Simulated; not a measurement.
# Na2Sb2O6, HSE06: a self-consistent calculation at fixed positions

Program: an electronic-structure code (development build), plane waves with its own PAW datasets. The cell is strained, with displaced atoms. It was generated, and needn't be a real material.

## Input

Lengths are in Å, energies in eV and positions fractional. Keys for the starting density, mixing and convergence are left out.

```yaml
crystal:
  lattice:
    - [2.670203, 4.624866, 0.007615]
    - [-2.659743, 4.618827, -0.009863]
    - [0.014023, -3.082528, 5.326056]
  atoms:
    - { symbol: Na, position: [0.679843, 0.655793, 0.928373] }
    - { symbol: Na, position: [0.291355, 0.37433, 0.031799] }
    - { symbol: Sb, position: [0.808703, 0.770478, 0.441652] }
    - { symbol: Sb, position: [0.155133, 0.170508, 0.466062] }
    - { symbol: O, position: [0.79888, 0.987199, 0.316662] }
    - { symbol: O, position: [0.426991, 0.841462, 0.300894] }
    - { symbol: O, position: [0.065977, 0.429608, 0.296329] }
    - { symbol: O, position: [0.144501, 0.029003, 0.724828] }
    - { symbol: O, position: [0.556213, 0.223685, 0.735111] }
    - { symbol: O, position: [0.982536, 0.564862, 0.731401] }
kpoints:
  mp_grid: { grid: [3, 3, 2], shift: [0, 0, 0] }
magnetization:
  spin_polarized: false
scf:
  occupations: { method: cold, width: 0.1311 }
hamiltonian:
  pseudopotentials: { kind: paw }
  xc: hse06
basis:
  ecutwfc: 420
```

## Result

The hybrid ran on the mesh above. Its free energy and density were then corrected to a 4×4×4 mesh, by adding the change that a PBE run showed between the two meshes.

- Free energy: -19345.9343 eV per cell, -1934.5934 eV per atom (its zero depends on the PAW datasets)
- Valence electrons: 84
- k-points at the start of the run: 10
- Spin: not polarised

Electrons near each atom are the smooth valence density's integral over a sphere (radii in Å: Na 1.40, Sb 1.40, O 0.95). The spheres may overlap, only waves up to 11 Å⁻¹ are summed, and the values aren't ionic charges.

| Atom | Electrons |
|---|---|
| Na 1 | 8.46 |
| Na 2 | 8.58 |
| Sb 3 | 15.34 |
| Sb 4 | 13.99 |
| O 5 | 6.07 |
| O 6 | 6.05 |
| O 7 | 6.01 |
| O 8 | 5.65 |
| O 9 | 5.62 |
| O 10 | 5.70 |

Long-wave Fourier components of the smooth valence density, as the integral over the cell of the density times exp(-iG·r), in electrons:

| h k l | d, Å | Re | Im |
|---|---|---|---|
| 0 0 1 | 5.325 | -15.7 | -3.52 |
| 1 0 0 | 4.446 | 10.2 | -0.53 |
| 1 1 -1 | 4.440 | 6.63 | -1.80 |
| 0 1 0 | 4.425 | 2.01 | 0.56 |
| 0 1 -1 | 4.005 | -21.5 | 3.21 |
| 1 1 0 | 4.000 | -27.7 | -2.34 |
| 1 0 -1 | 3.991 | -14.6 | -0.20 |
| 1 0 1 | 3.030 | -13.8 | -3.16 |
| 1 1 -2 | 3.023 | -16.1 | 6.67 |
| 0 1 1 | 3.011 | -10.9 | -4.28 |
| 2 1 -1 | 2.670 | 16.7 | -0.82 |
| 1 2 -1 | 2.665 | 13.4 | -1.62 |
| 1 -1 0 | 2.665 | 19.9 | 1.91 |
| 0 0 2 | 2.663 | 1.15 | 15.9 |

This state isn't known to be the ground state.
